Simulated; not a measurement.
# Li2As2S4, r2SCAN: a self-consistent calculation at fixed positions

Program: an electronic-structure code (development build), plane waves with its own PAW datasets. The cell is a known structure type with other elements put in, at an estimated volume. It was generated, and needn't be a real material.

## Input

Lengths are in Å, energies in eV and positions fractional. Keys for the starting density, mixing and convergence are left out.

```yaml
crystal:
  lattice:
    - [5.393665, 0.0, 0.0]
    - [-0.143453, 5.420494, 0.0]
    - [-0.078708, -0.259348, 5.412467]
  atoms:
    - { symbol: Li, position: [0.28051, 0.71827, 0.05509] }
    - { symbol: Li, position: [0.71949, 0.28173, 0.94491] }
    - { symbol: As, position: [0.19532, 0.25035, 0.46241] }
    - { symbol: As, position: [0.80468, 0.74965, 0.53759] }
    - { symbol: S, position: [0.2405, 0.73007, 0.50507] }
    - { symbol: S, position: [0.7595, 0.26993, 0.49493] }
    - { symbol: S, position: [0.25594, 0.26957, 0.03252] }
    - { symbol: S, position: [0.74406, 0.73043, 0.96748] }
kpoints:
  mp_grid: { grid: [4, 4, 4], shift: [0.5, 0.0, 0.5] }
magnetization:
  spin_polarized: false
scf:
  occupations: { method: fermi_dirac, width: 0.0675 }
  lower_state_search: "off"
hamiltonian:
  pseudopotentials: { kind: paw }
  xc: r2scan
basis:
  ecutwfc: 500
```

## Result

- Free energy: -13767.2401 eV per cell, -1720.9050 eV per atom (its zero depends on the PAW datasets)
- Energy extrapolated to zero smearing: -13767.2360 eV per cell
- Valence electrons: 60
- k-points at the start of the run: 32
- Spin: not polarised

Electrons near each atom are the smooth valence density's integral over a sphere (radii in Å: Li 1.40, As 1.40, S 1.32). The spheres may overlap, only waves up to 11 Å⁻¹ are summed, and the values aren't ionic charges.

| Atom | Electrons |
|---|---|
| Li 1 | 2.68 |
| Li 2 | 2.68 |
| As 3 | 13.80 |
| As 4 | 13.80 |
| S 5 | 5.27 |
| S 6 | 5.27 |
| S 7 | 5.28 |
| S 8 | 5.28 |

Long-wave Fourier components of the smooth valence density, as the integral over the cell of the density times exp(-iG·r), in electrons:

| h k l | d, Å | Re | Im |
|---|---|---|---|
| 0 1 0 | 5.414 | -3.34 | 0.00 |
| 0 0 1 | 5.412 | -20.3 | 0.00 |
| 1 0 0 | 5.391 | 7.92 | 0.00 |
| 0 1 -1 | 3.923 | 4.96 | 0.00 |
| 1 -1 0 | 3.873 | 17.6 | 0.00 |
| 1 0 -1 | 3.850 | -1.21 | 0.00 |
| 1 0 1 | 3.790 | -16.4 | 0.00 |
| 1 1 0 | 3.769 | -17.2 | 0.00 |
| 0 1 1 | 3.739 | -6.28 | 0.00 |
| 1 -1 1 | 3.184 | -8.48 | 0.00 |
| 1 1 -1 | 3.160 | 12.5 | 0.00 |
| 1 -1 -1 | 3.116 | -13.0 | 0.00 |
| 1 1 1 | 3.031 | 10.1 | 0.00 |
| 0 2 0 | 2.707 | -30.0 | 0.00 |

This state isn't known to be the ground state.
